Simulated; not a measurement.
# Si7Na8, r2SCAN: a self-consistent calculation at fixed positions

Program: an electronic-structure code (development build), plane waves with its own PAW datasets. The cell is a crystal's, with a point defect. It was generated, and needn't be a real material.

## Input

Lengths are in Å, energies in eV and positions fractional. Keys for the starting density, mixing and convergence are left out.

```yaml
crystal:
  lattice:
    - [-0.014486, 6.480264, -0.004488]
    - [6.024533, -3.253581, -0.00489]
    - [-0.685739, 3.248356, -9.622278]
  atoms:
    - { symbol: Si, position: [0.232908, 0.557185, 0.686279] }
    - { symbol: Si, position: [0.637433, 0.066842, 0.189257] }
    - { symbol: Si, position: [0.767982, 0.433757, 0.312495] }
    - { symbol: Si, position: [0.127676, 0.832517, 0.644075] }
    - { symbol: Si, position: [0.939276, 0.656381, 0.856989] }
    - { symbol: Si, position: [0.853921, 0.159771, 0.358366] }
    - { symbol: Si, position: [0.057779, 0.333494, 0.13722] }
    - { symbol: Na, position: [0.687508, 0.349026, 0.642194] }
    - { symbol: Na, position: [0.985669, 0.151998, 0.856648] }
    - { symbol: Na, position: [0.316958, 0.662146, 0.354545] }
    - { symbol: Na, position: [0.025224, 0.861551, 0.139052] }
    - { symbol: Na, position: [0.455491, 0.677464, 0.952053] }
    - { symbol: Na, position: [0.72106, 0.806862, 0.55113] }
    - { symbol: Na, position: [0.532209, 0.3018, 0.050213] }
    - { symbol: Na, position: [0.282933, 0.191682, 0.455424] }
kpoints:
  mp_grid: { grid: [3, 3, 2], shift: [0.5, 0.5, 0.5] }
magnetization:
  spin_polarized: false
scf:
  occupations: { method: fermi_dirac }
  lower_state_search: "off"
hamiltonian:
  pseudopotentials: { kind: paw }
  xc: r2scan
basis:
  ecutwfc: 500
```

## Result

- Free energy: -16381.8324 eV per cell, -1092.1222 eV per atom (its zero depends on the PAW datasets)
- Energy extrapolated to zero smearing: -16381.7465 eV per cell
- Valence electrons: 100
- k-points at the start of the run: 9
- Spin: not polarised

Electrons near each atom are the smooth valence density's integral over a sphere (radii in Å: Si 1.40, Na 1.40). The spheres may overlap, only waves up to 11 Å⁻¹ are summed, and the values aren't ionic charges.

| Atom | Electrons |
|---|---|
| Si 1 | 3.20 |
| Si 2 | 3.40 |
| Si 3 | 3.39 |
| Si 4 | 3.20 |
| Si 5 | 3.23 |
| Si 6 | 3.40 |
| Si 7 | 3.38 |
| Na 8 | 8.24 |
| Na 9 | 8.25 |
| Na 10 | 8.23 |
| Na 11 | 8.23 |
| Na 12 | 8.24 |
| Na 13 | 8.29 |
| Na 14 | 8.28 |
| Na 15 | 8.28 |

Long-wave Fourier components of the smooth valence density, as the integral over the cell of the density times exp(-iG·r), in electrons:

| h k l | d, Å | Re | Im |
|---|---|---|---|
| 0 0 1 | 9.621 | -1.20 | -2.96 |
| 0 1 0 | 6.003 | -2.48 | -1.84 |
| 1 -1 1 | 5.528 | -1.95 | 4.16 |
| 1 0 0 | 5.506 | -1.20 | 1.37 |
| 1 -1 0 | 5.426 | 7.41 | 0.84 |
| 1 0 1 | 5.412 | -5.27 | 2.15 |
| 0 1 -1 | 5.259 | -1.29 | 2.46 |
| 0 1 1 | 4.942 | 1.05 | -4.27 |
| 0 0 2 | 4.810 | 11.2 | -2.71 |
| 1 -1 2 | 4.340 | -9.22 | -0.85 |
| 1 0 -1 | 4.326 | 10.6 | -2.51 |
| 1 -1 -1 | 4.196 | 3.41 | -1.91 |
| 1 0 2 | 4.192 | -1.20 | -0.76 |
| 0 1 -2 | 3.887 | 1.08 | 1.99 |

This state isn't known to be the ground state.
